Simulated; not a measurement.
# Sb16V12, LDA: a self-consistent calculation at fixed positions

Program: an electronic-structure code (development build), plane waves with its own PAW datasets. The cell is a slab in vacuum. It was generated, and needn't be a real material.

## Input

Lengths are in Å, energies in eV and positions fractional. Keys for the starting density, mixing and convergence are left out.

```yaml
crystal:
  lattice:
    - [7.53471, 0.0, 0.0]
    - [-2.351757, 7.314313, 0.0]
    - [0.0, 0.0, 19.752849]
  atoms:
    - { symbol: Sb, position: [0.028348, 0.122857, 0.03266] }
    - { symbol: Sb, position: [0.590755, 0.656233, 0.336312] }
    - { symbol: Sb, position: [0.72103, 0.636997, 0.128741] }
    - { symbol: Sb, position: [0.286988, 0.199442, 0.457632] }
    - { symbol: Sb, position: [0.843045, 0.054128, 0.284122] }
    - { symbol: Sb, position: [0.3238, 0.603125, 0.583825] }
    - { symbol: Sb, position: [0.054749, 0.65446, 0.227848] }
    - { symbol: Sb, position: [0.569654, 0.207389, 0.542607] }
    - { symbol: Sb, position: [0.7454, 0.154988, 0.138769] }
    - { symbol: Sb, position: [0.261203, 0.705671, 0.449942] }
    - { symbol: Sb, position: [0.31068, 0.424948, 0.186738] }
    - { symbol: Sb, position: [0.851068, 0.963102, 0.494174] }
    - { symbol: Sb, position: [0.286493, 0.859797, 0.086088] }
    - { symbol: Sb, position: [0.84025, 0.424201, 0.374193] }
    - { symbol: Sb, position: [0.344802, 0.072995, 0.290257] }
    - { symbol: Sb, position: [0.83741, 0.602195, 0.58885] }
    - { symbol: V, position: [0.050085, 0.961925, 0.168712] }
    - { symbol: V, position: [0.576989, 0.544975, 0.486522] }
    - { symbol: V, position: [0.488913, 0.290701, 0.047046] }
    - { symbol: V, position: [0.017589, 0.840303, 0.366818] }
    - { symbol: V, position: [0.651469, 0.37157, 0.259017] }
    - { symbol: V, position: [0.188676, 0.918841, 0.560362] }
    - { symbol: V, position: [0.50588, 0.780694, 0.20006] }
    - { symbol: V, position: [0.010486, 0.378235, 0.516839] }
    - { symbol: V, position: [0.034194, 0.459539, 0.100295] }
    - { symbol: V, position: [0.548069, 0.015342, 0.392387] }
    - { symbol: V, position: [0.668621, 0.877079, 0.023472] }
    - { symbol: V, position: [0.188873, 0.372721, 0.321697] }
kpoints:
  mp_grid: { grid: [3, 3, 1], shift: [0.0, 0.0, 0.0] }
magnetization:
  spin_polarized: false
scf:
  occupations: { method: fermi_dirac }
  lower_state_search: "off"
hamiltonian:
  pseudopotentials: { kind: paw }
  xc: lda
basis:
  ecutwfc: 420
```

## Result

- Free energy: -135671.1598 eV per cell, -4845.3986 eV per atom (its zero depends on the PAW datasets)
- Energy extrapolated to zero smearing: -135670.0911 eV per cell
- Valence electrons: 396
- k-points at the start of the run: 5
- Spin: not polarised

Electrons near each atom are the smooth valence density's integral over a sphere (radii in Å: Sb 1.40, V 1.40). The spheres may overlap, only waves up to 11 Å⁻¹ are summed, and the values aren't ionic charges.

| Atom | Electrons |
|---|---|
| Sb 1 | 13.08 |
| Sb 2 | 13.11 |
| Sb 3 | 13.15 |
| Sb 4 | 13.16 |
| Sb 5 | 13.09 |
| Sb 6 | 13.11 |
| Sb 7 | 13.13 |
| Sb 8 | 13.11 |
| Sb 9 | 13.10 |
| Sb 10 | 13.15 |
| Sb 11 | 13.17 |
| Sb 12 | 13.01 |
| Sb 13 | 13.07 |
| Sb 14 | 13.13 |
| Sb 15 | 13.16 |
| Sb 16 | 13.06 |
| V 17 | 11.90 |
| V 18 | 11.87 |
| V 19 | 11.53 |
| V 20 | 11.75 |
| V 21 | 11.89 |
| V 22 | 11.75 |
| V 23 | 11.90 |
| V 24 | 11.77 |
| V 25 | 11.82 |
| V 26 | 11.81 |
| V 27 | 11.67 |
| V 28 | 11.74 |

Long-wave Fourier components of the smooth valence density, as its integral over the cell times exp(-iG·r), in electrons:

| h k l | d, Å | Re | Im |
|---|---|---|---|
| 0 0 1 | 19.753 | -69.7 | -176 |
| 0 0 2 | 9.876 | 48.1 | -50.2 |
| 0 1 0 | 7.314 | -1.76 | 7.08 |
| 1 0 0 | 7.173 | 0.90 | 0.66 |
| 0 1 1 | 6.859 | 18.8 | -12.4 |
| 0 1 -1 | 6.859 | 23.4 | -1.49 |
| 1 0 1 | 6.742 | 9.23 | 10.3 |
| 1 0 -1 | 6.742 | -0.45 | 10.5 |
| 0 0 3 | 6.584 | -33.3 | -4.65 |
| 1 -1 0 | 6.148 | 2.56 | -5.93 |
| 0 1 2 | 5.878 | 25.7 | 6.14 |
| 0 1 -2 | 5.878 | -0.42 | -19.4 |
| 1 -1 1 | 5.870 | 12.9 | 17.0 |
| 1 -1 -1 | 5.870 | 4.67 | 24.5 |

This state isn't known to be the ground state.
